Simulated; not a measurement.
# Cs2F6N, r2SCAN: a self-consistent calculation at fixed positions

Program: an electronic-structure code (development build), plane waves with its own PAW datasets. The cell is a known structure type with other elements put in, then strained and with its atoms displaced. It was generated, and needn't be a real material.

## Input

Lengths are in Å, energies in eV and positions fractional. Keys for the starting density, mixing and convergence are left out.

```yaml
crystal:
  lattice:
    - [-0.033542, 4.533004, 4.648986]
    - [4.497827, 0.020408, 4.595036]
    - [4.416694, 4.397921, 0.101541]
  atoms:
    - { symbol: Cs, position: [0.264159, 0.266714, 0.218401] }
    - { symbol: Cs, position: [0.774701, 0.748684, 0.710922] }
    - { symbol: F, position: [0.822462, 0.218481, 0.181428] }
    - { symbol: F, position: [0.19413, 0.805692, 0.194133] }
    - { symbol: F, position: [0.236119, 0.788535, 0.781738] }
    - { symbol: F, position: [0.788052, 0.193577, 0.812531] }
    - { symbol: F, position: [0.180469, 0.184039, 0.806693] }
    - { symbol: F, position: [0.803268, 0.826036, 0.161556] }
    - { symbol: "N", position: [0.020163, 0.976929, 0.993237] }
kpoints:
  mp_grid: { grid: [4, 4, 4], shift: [0.0, 0.0, 0.5] }
magnetization:
  spin_polarized: false
scf:
  occupations: { method: fermi_dirac, width: 0.1494 }
  lower_state_search: "off"
hamiltonian:
  pseudopotentials: { kind: paw }
  xc: r2scan
basis:
  ecutwfc: 500
```

## Result

- Free energy: -16609.0005 eV per cell, -1845.4445 eV per atom (its zero depends on the PAW datasets)
- Energy extrapolated to zero smearing: -16608.8754 eV per cell
- Valence electrons: 65
- k-points at the start of the run: 32
- Spin: not polarised

Electrons near each atom are the smooth valence density's integral over a sphere (radii in Å: Cs 1.40, F 0.96, N 1.02). The spheres may overlap, only waves up to 11 Å⁻¹ are summed, and the values aren't ionic charges.

| Atom | Electrons |
|---|---|
| Cs 1 | 6.68 |
| Cs 2 | 6.69 |
| F 3 | 6.58 |
| F 4 | 6.61 |
| F 5 | 6.58 |
| F 6 | 6.58 |
| F 7 | 6.61 |
| F 8 | 6.61 |
| N 9 | 4.26 |

Long-wave Fourier components of the smooth valence density, as its integral over the cell times exp(-iG·r), in electrons:

| h k l | d, Å | Re | Im |
|---|---|---|---|
| 1 0 0 | 5.281 | 16.5 | -0.58 |
| 1 1 1 | 5.226 | 16.7 | 0.71 |
| 0 1 0 | 5.198 | 16.2 | 0.23 |
| 0 0 1 | 5.073 | 18.1 | 1.06 |
| 1 1 0 | 4.569 | 9.72 | -0.14 |
| 0 1 1 | 4.473 | 7.58 | -1.52 |
| 1 0 1 | 4.452 | 8.33 | -0.65 |
| 2 1 1 | 3.245 | 3.52 | -5.96 |
| 1 2 1 | 3.214 | 3.36 | 1.51 |
| 1 -1 0 | 3.197 | 1.95 | 0.78 |
| 1 0 -1 | 3.178 | 3.93 | 1.24 |
| 0 1 -1 | 3.135 | 5.01 | -2.29 |
| 1 1 2 | 3.115 | 1.95 | 4.06 |
| 2 2 1 | 2.772 | -2.68 | -1.47 |

This state isn't known to be the ground state.
